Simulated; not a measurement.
# C2OBS2H2, PBE: a self-consistent calculation at fixed positions

Program: an electronic-structure code (development build), plane waves with its own PAW datasets. The system is an isolated atom, molecule or cluster in a periodic box.

## Input

Lengths are in Å, energies in eV and positions fractional. Keys for the starting density, mixing and convergence are left out.

```yaml
crystal:
  lattice:
    - [11.179543, 0.0, 0.0]
    - [0.0, 12.384086, 0.0]
    - [0.0, 0.0, 11.52197]
  atoms:
    - { symbol: C, position: [0.396102502, 0.605848043, 0.376517563] }
    - { symbol: O, position: [0.330377963, 0.683769613, 0.394297614] }
    - { symbol: B, position: [0.482476743, 0.521155539, 0.360335389] }
    - { symbol: S, position: [0.583225929, 0.407832555, 0.329275293] }
    - { symbol: S, position: [0.669622037, 0.41260968, 0.497619606] }
    - { symbol: C, position: [0.533780143, 0.380005294, 0.587307239], spin: 1.0 }
    - { symbol: H, position: [0.564572318, 0.358096688, 0.670724707] }
    - { symbol: H, position: [0.486695628, 0.316230387, 0.542121824] }
kpoints:
  mp_grid: { grid: [1, 1, 1], shift: [0.0, 0.0, 0.0] }
magnetization:
  spin_polarized: true
scf:
  occupations: { method: gaussian, width: 0.0762 }
hamiltonian:
  pseudopotentials: { kind: paw }
  xc: pbe
basis:
  ecutwfc: 420
```

## Result

- Free energy: -3055.5716 eV per cell, -381.9465 eV per atom (its zero depends on the PAW datasets)
- Energy extrapolated to zero smearing: -3055.5716 eV per cell
- Valence electrons: 31
- k-points at the start of the run: 1
- Spin: collinear
- Total spin moment of the cell: about 3.0 μB

Electrons near each atom are the smooth valence density's integral over a sphere (radii in Å: C 1.06, O 0.95, B 1.15, S 1.32, H 0.66). The spheres may overlap, only waves up to 11 Å⁻¹ are summed, and the values aren't ionic charges. The spin moments are the program's own, from other spheres that don't overlap.

| Atom | Electrons | Spin moment, μB |
|---|---|---|
| C 1 | 4.70 | 0.10 |
| O 2 | 5.82 | 0.25 |
| B 3 | 3.17 | 0.21 |
| S 4 | 5.41 | 0.03 |
| S 5 | 5.34 | 0.13 |
| C 6 | 4.08 | 0.14 |
| H 7 | 0.91 | 0.00 |
| H 8 | 0.87 | 0.01 |

Long-wave Fourier components of the smooth valence density, as its integral over the cell times exp(-iG·r), in electrons:

| h k l | d, Å | Re | Im |
|---|---|---|---|
| 0 1 0 | 12.384 | -21.6 | -2.09 |
| 0 0 1 | 11.522 | -22.2 | -10.4 |
| 1 0 0 | 11.180 | -21.8 | 1.01 |
| 0 1 1 | 8.436 | 20.0 | 8.95 |
| 0 1 -1 | 8.436 | 10.6 | -5.98 |
| 1 1 0 | 8.298 | 26.4 | 0.23 |
| 1 -1 0 | 8.298 | 4.96 | -6.03 |
| 1 0 1 | 8.024 | 11.9 | 6.06 |
| 1 0 -1 | 8.024 | 18.2 | -7.86 |
| 1 1 1 | 6.734 | -20.4 | -9.74 |
| 1 1 -1 | 6.734 | -16.9 | 10.2 |
| 1 -1 1 | 6.734 | 1.40 | 3.55 |
| 1 -1 -1 | 6.734 | -6.62 | 5.42 |
| 0 2 0 | 6.192 | 3.02 | 5.68 |

This state isn't known to be the ground state.
